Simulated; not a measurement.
# C3OPSiH9, LDA: a self-consistent calculation at fixed positions

Program: an electronic-structure code (development build), plane waves with its own PAW datasets. The system is an isolated atom, molecule or cluster in a periodic box.

## Input

Lengths are in Å, energies in eV and positions fractional. Keys for the starting density, mixing and convergence are left out.

```yaml
crystal:
  lattice:
    - [12.840883, 0.0, 0.0]
    - [0.0, 11.030244, 0.0]
    - [0.0, 0.0, 14.883867]
  atoms:
    - { symbol: C, position: [0.364875447, 0.590432772, 0.331189294] }
    - { symbol: C, position: [0.408211776, 0.456665559, 0.336423691] }
    - { symbol: O, position: [0.389122219, 0.403990704, 0.427313906] }
    - { symbol: P, position: [0.49717261, 0.470218036, 0.489261366] }
    - { symbol: C, position: [0.510222627, 0.419995272, 0.593542475] }
    - { symbol: Si, position: [0.608707561, 0.472618692, 0.656405988] }
    - { symbol: H, position: [0.428584125, 0.650924421, 0.364919621] }
    - { symbol: H, position: [0.367804039, 0.619887691, 0.258695452] }
    - { symbol: H, position: [0.299853884, 0.610135693, 0.358365901] }
    - { symbol: H, position: [0.362264109, 0.403269778, 0.289569149] }
    - { symbol: H, position: [0.482210242, 0.453318368, 0.311596564] }
    - { symbol: H, position: [0.456610198, 0.349075579, 0.619540634] }
    - { symbol: H, position: [0.590279976, 0.519532508, 0.741304548] }
    - { symbol: H, position: [0.66501437, 0.582389888, 0.612826209] }
    - { symbol: H, position: [0.700146116, 0.381364971, 0.676300014] }
kpoints:
  mp_grid: { grid: [1, 1, 1], shift: [0.0, 0.0, 0.0] }
magnetization:
  spin_polarized: false
scf:
  occupations: { method: cold, width: 0.0632 }
  lower_state_search: "off"
hamiltonian:
  pseudopotentials: { kind: paw }
  xc: lda
basis:
  ecutwfc: 420
```

## Result

- Free energy: -2755.5799 eV per cell, -183.7053 eV per atom (its zero depends on the PAW datasets)
- Energy extrapolated to zero smearing: -2755.5799 eV per cell
- Valence electrons: 36
- k-points at the start of the run: 1
- Spin: not polarised

Electrons near each atom are the smooth valence density's integral over a sphere (radii in Å: C 1.06, O 0.95, P 1.39, Si 1.40, H 0.66). The spheres may overlap, only waves up to 11 Å⁻¹ are summed, and the values aren't ionic charges.

| Atom | Electrons |
|---|---|
| C 1 | 4.60 |
| C 2 | 4.64 |
| O 3 | 5.69 |
| P 4 | 5.12 |
| C 5 | 4.40 |
| Si 6 | 4.48 |
| H 7 | 0.77 |
| H 8 | 0.81 |
| H 9 | 1.05 |
| H 10 | 0.88 |
| H 11 | 0.96 |
| H 12 | 0.80 |
| H 13 | 0.77 |
| H 14 | 0.67 |
| H 15 | 0.66 |

Long-wave Fourier components of the smooth valence density, as its integral over the cell times exp(-iG·r), in electrons:

| h k l | d, Å | Re | Im |
|---|---|---|---|
| 0 0 1 | 14.884 | -23.3 | -5.46 |
| 1 0 0 | 12.841 | -27.7 | -7.11 |
| 0 1 0 | 11.030 | -30.0 | -5.23 |
| 1 0 1 | 9.723 | 6.40 | 8.44 |
| 1 0 -1 | 9.723 | 30.7 | 0.94 |
| 0 1 1 | 8.862 | 21.9 | 9.24 |
| 0 1 -1 | 8.862 | 17.0 | 0.68 |
| 1 1 0 | 8.367 | 23.5 | 10.4 |
| 1 -1 0 | 8.367 | 23.1 | 0.54 |
| 0 0 2 | 7.442 | 0.33 | 5.41 |
| 1 1 1 | 7.294 | -6.12 | -11.3 |
| 1 1 -1 | 7.294 | -23.2 | -5.02 |
| 1 -1 1 | 7.294 | -4.93 | -1.95 |
| 1 -1 -1 | 7.294 | -28.0 | 3.64 |

This state isn't known to be the ground state.
